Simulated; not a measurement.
# FeO3Ba, r2SCAN +U: a self-consistent calculation at fixed positions

Program: an electronic-structure code (development build), plane waves with its own PAW datasets. The cell is a known structure type with other elements put in, at an estimated volume. It was generated, and needn't be a real material.

## Input

Lengths are in Å, energies in eV and positions fractional. Keys for the starting density, mixing and convergence are left out.

```yaml
crystal:
  lattice:
    - [3.82315564, 0.0, 0.0]
    - [0.0, 3.82315564, 0.0]
    - [0.0, 0.0, 3.82315564]
  atoms:
    - { symbol: Fe, position: [0.0, 0.0, 0.0], spin: 4.0 }
    - { symbol: O, position: [0.5, 0.0, 0.0] }
    - { symbol: O, position: [0.0, 0.5, 0.0] }
    - { symbol: O, position: [0.0, 0.0, 0.5] }
    - { symbol: Ba, position: [0.5, 0.5, 0.5] }
kpoints:
  mp_grid: { grid: [5, 5, 5], shift: [0.0, 0.0, 0.0] }
magnetization:
  spin_polarized: true
scf:
  occupations: { method: fermi_dirac, width: 0.0376 }
hamiltonian:
  pseudopotentials: { kind: paw }
  xc: r2scan
  hubbard:
    projectors: all-electron-ortho-atomic
    sites: [{ species: Fe, l: d, u_eff: 2.56 }]
basis:
  ecutwfc: 500
```

## Result

- Free energy: -12157.4436 eV per cell, -2431.4887 eV per atom (its zero depends on the PAW datasets)
- Energy extrapolated to zero smearing: -12157.4390 eV per cell
- Valence electrons: 44
- k-points at the start of the run: 10
- Spin: collinear
- Total spin moment of the cell: about 4.0 μB

Electrons near each atom are the smooth valence density's integral over a sphere (radii in Å: Fe 1.40, O 0.95, Ba 1.40). The spheres may overlap, only waves up to 11 Å⁻¹ are summed, and the values aren't ionic charges. The spin moments are the program's own, from other spheres that don't overlap.

| Atom | Electrons | Spin moment, μB |
|---|---|---|
| Fe 1 | 16.65 | 3.46 |
| O 2 | 5.76 | 0.07 |
| O 3 | 5.76 | 0.07 |
| O 4 | 5.76 | 0.07 |
| Ba 5 | 7.54 | 0.01 |

Eigenvalues of the Hubbard occupation matrices (spin up; spin down):

- Fe 1 3d: 0.87 0.87 1.00 1.00 1.00; 0.18 0.18 0.18 0.28 0.28

Long-wave Fourier components of the smooth valence density, as its integral over the cell times exp(-iG·r), in electrons:

| h k l | d, Å | Re | Im |
|---|---|---|---|
| 0 0 1 | 3.823 | 12.5 | 0.00 |
| 0 1 0 | 3.823 | 12.5 | 0.00 |
| 1 0 0 | 3.823 | 12.5 | 0.00 |
| 0 1 1 | 2.703 | 9.01 | 0.00 |
| 0 1 -1 | 2.703 | 9.01 | 0.00 |
| 1 0 1 | 2.703 | 9.01 | 0.00 |
| 1 0 -1 | 2.703 | 9.01 | 0.00 |
| 1 1 0 | 2.703 | 9.01 | 0.00 |
| 1 -1 0 | 2.703 | 9.01 | 0.00 |
| 1 1 1 | 2.207 | -2.84 | 0.00 |
| 1 1 -1 | 2.207 | -2.84 | 0.00 |
| 1 -1 1 | 2.207 | -2.84 | 0.00 |
| 1 -1 -1 | 2.207 | -2.84 | 0.00 |
| 0 0 2 | 1.912 | 17.2 | 0.00 |

This state isn't known to be the ground state.
